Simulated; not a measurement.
# Na4Ag2As2, PBE: a self-consistent calculation at fixed positions

Program: an electronic-structure code (development build), plane waves with its own PAW datasets. The cell is strained, with displaced atoms. It was generated, and needn't be a real material.

## Input

Lengths are in Å, energies in eV and positions fractional. Keys for the starting density, mixing and convergence are left out.

```yaml
crystal:
  lattice:
    - [4.469391, 3.788797, 0.026681]
    - [4.460289, -3.777926, 0.025782]
    - [-0.033364, -0.000683, -5.760226]
  atoms:
    - { symbol: Na, position: [0.68412, 0.956786, 0.728663] }
    - { symbol: Na, position: [0.319778, 0.039808, 0.215571] }
    - { symbol: Na, position: [0.97141, 0.684945, 0.275178] }
    - { symbol: Na, position: [0.040518, 0.314332, 0.775782] }
    - { symbol: Ag, position: [0.52024, 0.509924, 0.998117] }
    - { symbol: Ag, position: [0.494176, 0.49643, 0.492392] }
    - { symbol: As, position: [0.213527, 0.788917, 0.749945] }
    - { symbol: As, position: [0.787544, 0.222333, 0.242264] }
kpoints:
  mp_grid: { grid: [3, 3, 3], shift: [0.5, 0.5, 0.0] }
magnetization:
  spin_polarized: false
scf:
  occupations: { method: gaussian, width: 0.1092 }
  lower_state_search: "off"
hamiltonian:
  pseudopotentials: { kind: paw }
  xc: pbe
basis:
  ecutwfc: 420
```

## Result

- Free energy: -30842.0202 eV per cell, -3855.2525 eV per atom (its zero depends on the PAW datasets)
- Energy extrapolated to zero smearing: -30842.0202 eV per cell
- Valence electrons: 104
- k-points at the start of the run: 14
- Spin: not polarised

Electrons near each atom are the smooth valence density's integral over a sphere (radii in Å: Na 1.40, Ag 1.40, As 1.40). The spheres may overlap, only waves up to 11 Å⁻¹ are summed, and the values aren't ionic charges.

| Atom | Electrons |
|---|---|
| Na 1 | 8.23 |
| Na 2 | 8.24 |
| Na 3 | 8.24 |
| Na 4 | 8.24 |
| Ag 5 | 18.09 |
| Ag 6 | 18.07 |
| As 7 | 13.99 |
| As 8 | 14.03 |

Long-wave Fourier components of the smooth valence density, as the integral over the cell of the density times exp(-iG·r), in electrons:

| h k l | d, Å | Re | Im |
|---|---|---|---|
| 1 0 0 | 5.780 | -18.3 | 0.99 |
| 0 1 0 | 5.766 | -18.9 | 0.63 |
| 0 0 1 | 5.760 | 1.35 | -0.47 |
| 1 1 0 | 4.465 | 37.2 | -2.66 |
| 1 0 -1 | 4.096 | -13.2 | -0.26 |
| 0 1 -1 | 4.090 | 14.5 | -3.58 |
| 1 0 1 | 4.064 | 13.1 | 0.67 |
| 0 1 1 | 4.060 | -13.1 | -0.64 |
| 1 -1 0 | 3.783 | 2.93 | -1.25 |
| 1 1 -1 | 3.549 | -0.25 | -6.31 |
| 1 1 1 | 3.509 | 0.00 | -8.10 |
| 1 -1 -1 | 3.163 | 16.7 | -1.64 |
| 1 -1 1 | 3.162 | -17.8 | -0.42 |
| 2 0 0 | 2.890 | 9.94 | -2.76 |

This state isn't known to be the ground state.
